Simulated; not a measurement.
# FNi4, r2SCAN: a self-consistent calculation at fixed positions

Program: an electronic-structure code (development build), plane waves with its own PAW datasets. The cell is a slab in vacuum. It was generated, and needn't be a real material.

## Input

Lengths are in Å, energies in eV and positions fractional. Keys for the starting density, mixing and convergence are left out.

```yaml
crystal:
  lattice:
    - [4.332918, 0.0, 0.0]
    - [1.413301, -3.142996, 0.0]
    - [0.0, 0.0, 20.02867582]
  atoms:
    - { symbol: F, position: [0.992294, 0.392115, 0.53581758] }
    - { symbol: Ni, position: [0.404804, 0.643374, 0.50014583], spin: 2.0 }
    - { symbol: Ni, position: [0.161517, 0.285787, 0.42439151], spin: 2.0 }
    - { symbol: Ni, position: [0.611029, 0.057267, 0.57560849], spin: 2.0 }
    - { symbol: Ni, position: [0.791018, 0.961361, 0.46963103], spin: 2.0 }
kpoints:
  mp_grid: { grid: [5, 6, 1], shift: [0.5, 0.5, 0.0] }
magnetization:
  spin_polarized: true
scf:
  occupations: { method: fermi_dirac }
hamiltonian:
  pseudopotentials: { kind: paw }
  xc: r2scan
efield:
  axis: 3
  dipole_correction: true
basis:
  ecutwfc: 500
```

## Result

- Free energy: -24184.1362 eV per cell, -4836.8272 eV per atom (its zero depends on the PAW datasets)
- Energy extrapolated to zero smearing: -24184.0731 eV per cell
- Valence electrons: 79
- k-points at the start of the run: 15
- Spin: collinear
- Total spin moment of the cell: about 3.9 μB

Electrons near each atom are the smooth valence density's integral over a sphere (radii in Å: F 0.96, Ni 1.38). The spheres may overlap, only waves up to 11 Å⁻¹ are summed, and the values aren't ionic charges. The spin moments are the program's own, from other spheres that don't overlap.

| Atom | Electrons | Spin moment, μB |
|---|---|---|
| F 1 | 6.67 | 0.04 |
| Ni 2 | 17.63 | 0.83 |
| Ni 3 | 17.25 | 1.12 |
| Ni 4 | 17.22 | 1.10 |
| Ni 5 | 17.74 | 0.90 |

Long-wave Fourier components of the smooth valence density, as its integral over the cell times exp(-iG·r), in electrons:

| h k l | d, Å | Re | Im |
|---|---|---|---|
| 0 0 1 | 20.029 | -74.0 | -1.83 |
| 0 0 2 | 10.014 | 60.2 | 3.52 |
| 0 0 3 | 6.676 | -41.2 | -4.96 |
| 0 0 4 | 5.007 | 21.4 | 6.08 |
| 0 0 5 | 4.006 | -4.73 | -6.87 |
| 1 0 0 | 3.952 | -6.32 | 3.29 |
| 1 0 1 | 3.877 | -1.30 | -11.5 |
| 1 0 -1 | 3.877 | 13.5 | 4.87 |
| 1 0 2 | 3.676 | 6.94 | 17.7 |
| 1 0 -2 | 3.676 | -18.1 | -10.9 |
| 1 0 3 | 3.401 | -8.75 | -20.1 |
| 1 0 -3 | 3.401 | 18.6 | 13.3 |
| 0 0 6 | 3.338 | -6.05 | 7.35 |
| 1 1 0 | 3.175 | -10.5 | 13.7 |

This state isn't known to be the ground state.
